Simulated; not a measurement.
# FeGeCo2S4, PBE: a self-consistent calculation at fixed positions

Program: an electronic-structure code (development build), plane waves with its own PAW datasets. The cell is a known structure type with other elements put in, at an estimated volume. It was generated, and needn't be a real material.

## Input

Lengths are in Å, energies in eV and positions fractional. Keys for the starting density, mixing and convergence are left out.

```yaml
crystal:
  lattice:
    - [0.0, 5.436564, 0.0]
    - [5.436564, 0.0, 0.0]
    - [2.718282, 2.718282, -5.190309]
  atoms:
    - { symbol: Fe, position: [0.0, 0.0, 0.0] }
    - { symbol: Ge, position: [0.5, 0.5, 0.0] }
    - { symbol: Co, position: [0.25, 0.75, 0.5] }
    - { symbol: Co, position: [0.75, 0.25, 0.5] }
    - { symbol: S, position: [0.377, 0.377, 0.736] }
    - { symbol: S, position: [0.623, 0.113, 0.264] }
    - { symbol: S, position: [0.887, 0.887, 0.736] }
    - { symbol: S, position: [0.113, 0.623, 0.264] }
kpoints:
  mp_grid: { grid: [4, 4, 4], shift: [0.0, 0.0, 0.0] }
magnetization:
  spin_polarized: false
scf:
  occupations: { method: tetrahedron }
  lower_state_search: "off"
hamiltonian:
  pseudopotentials: { kind: paw }
  xc: pbe
basis:
  ecutwfc: 420
```

## Result

- Free energy: -22636.6055 eV per cell, -2829.5757 eV per atom (its zero depends on the PAW datasets)
- Valence electrons: 88
- k-points at the start of the run: 13
- Spin: not polarised

Electrons near each atom are the smooth valence density's integral over a sphere (radii in Å: Fe 1.40, Ge 1.40, Co 1.39, S 1.32). The spheres may overlap, only waves up to 11 Å⁻¹ are summed, and the values aren't ionic charges.

| Atom | Electrons |
|---|---|
| Fe 1 | 15.63 |
| Ge 2 | 12.92 |
| Co 3 | 16.74 |
| Co 4 | 16.74 |
| S 5 | 5.41 |
| S 6 | 5.41 |
| S 7 | 5.41 |
| S 8 | 5.41 |

Long-wave Fourier components of the smooth valence density, as its integral over the cell times exp(-iG·r), in electrons:

| h k l | d, Å | Re | Im |
|---|---|---|---|
| 0 0 1 | 5.190 | -5.91 | 0.00 |
| 0 1 0 | 4.816 | 2.50 | 0.00 |
| 0 1 1 | 4.816 | 2.50 | 0.00 |
| 1 0 0 | 4.816 | 2.50 | 0.00 |
| 1 0 1 | 4.816 | 2.50 | 0.00 |
| 1 1 1 | 3.844 | -4.33 | 0.00 |
| 1 -1 0 | 3.844 | -4.33 | 0.00 |
| 1 1 0 | 3.089 | 46.8 | 10.8 |
| 1 1 2 | 3.089 | 46.8 | -10.8 |
| 1 -1 1 | 3.089 | 46.8 | 10.8 |
| 1 -1 -1 | 3.089 | 46.8 | -10.8 |
| 0 1 2 | 2.919 | 1.56 | 0.00 |
| 0 1 -1 | 2.919 | 1.56 | 0.00 |
| 1 0 2 | 2.919 | 1.56 | 0.00 |

This state isn't known to be the ground state.
